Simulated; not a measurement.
# Pd4Ge2, PBE: a self-consistent calculation at fixed positions

Program: an electronic-structure code (development build), plane waves with its own PAW datasets. The cell is a known structure type with other elements put in, at an estimated volume. It was generated, and needn't be a real material.

## Input

Lengths are in Å, energies in eV and positions fractional. Keys for the starting density, mixing and convergence are left out.

```yaml
crystal:
  lattice:
    - [4.366249, 0.0, 0.0]
    - [-2.183125, 3.781286, 0.0]
    - [0.0, 0.0, 5.348726]
  atoms:
    - { symbol: Pd, position: [0.3333, 0.6667, 0.75] }
    - { symbol: Pd, position: [0.6666, 0.3333, 0.25] }
    - { symbol: Ge, position: [0.3333, 0.6667, 0.25] }
    - { symbol: Ge, position: [0.6666, 0.3333, 0.75] }
    - { symbol: Pd, position: [0.0, 0.0, 0.0] }
    - { symbol: Pd, position: [0.0, 0.0, 0.5] }
kpoints:
  mp_grid: { grid: [5, 5, 4], shift: [0.0, 0.0, 0.5] }
magnetization:
  spin_polarized: false
scf:
  occupations: { method: fermi_dirac }
  lower_state_search: "off"
hamiltonian:
  pseudopotentials: { kind: paw }
  xc: pbe
basis:
  ecutwfc: 420
```

## Result

- Free energy: -36483.6242 eV per cell, -6080.6040 eV per atom (its zero depends on the PAW datasets)
- Energy extrapolated to zero smearing: -36483.5763 eV per cell
- Valence electrons: 100
- k-points at the start of the run: 18
- Spin: not polarised

Electrons near each atom are the smooth valence density's integral over a sphere (radii in Å: Pd 1.40, Ge 1.40). The spheres may overlap, only waves up to 11 Å⁻¹ are summed, and the values aren't ionic charges.

| Atom | Electrons |
|---|---|
| Pd 1 | 17.46 |
| Pd 2 | 17.46 |
| Ge 3 | 13.11 |
| Ge 4 | 13.11 |
| Pd 5 | 17.35 |
| Pd 6 | 17.35 |

Long-wave Fourier components of the smooth valence density, as the integral over the cell of the density times exp(-iG·r), in electrons:

| h k l | d, Å | Re | Im |
|---|---|---|---|
| 0 1 0 | 3.781 | 2.80 | 0.00 |
| 1 0 0 | 3.781 | 2.79 | -0.01 |
| 1 -1 0 | 3.781 | 2.79 | -0.01 |
| 0 1 1 | 3.088 | -3.70 | 0.00 |
| 0 1 -1 | 3.088 | 3.70 | 0.00 |
| 1 0 1 | 3.088 | 3.70 | 0.00 |
| 1 0 -1 | 3.088 | -3.70 | 0.00 |
| 1 -1 1 | 3.088 | -3.70 | 0.00 |
| 1 -1 -1 | 3.088 | 3.70 | 0.00 |
| 0 0 2 | 2.674 | -17.9 | 0.00 |
| 0 1 2 | 2.183 | 32.9 | 0.00 |
| 0 1 -2 | 2.183 | 32.9 | 0.00 |
| 1 0 2 | 2.183 | 32.9 | 0.01 |
| 1 0 -2 | 2.183 | 32.9 | 0.01 |

This state isn't known to be the ground state.
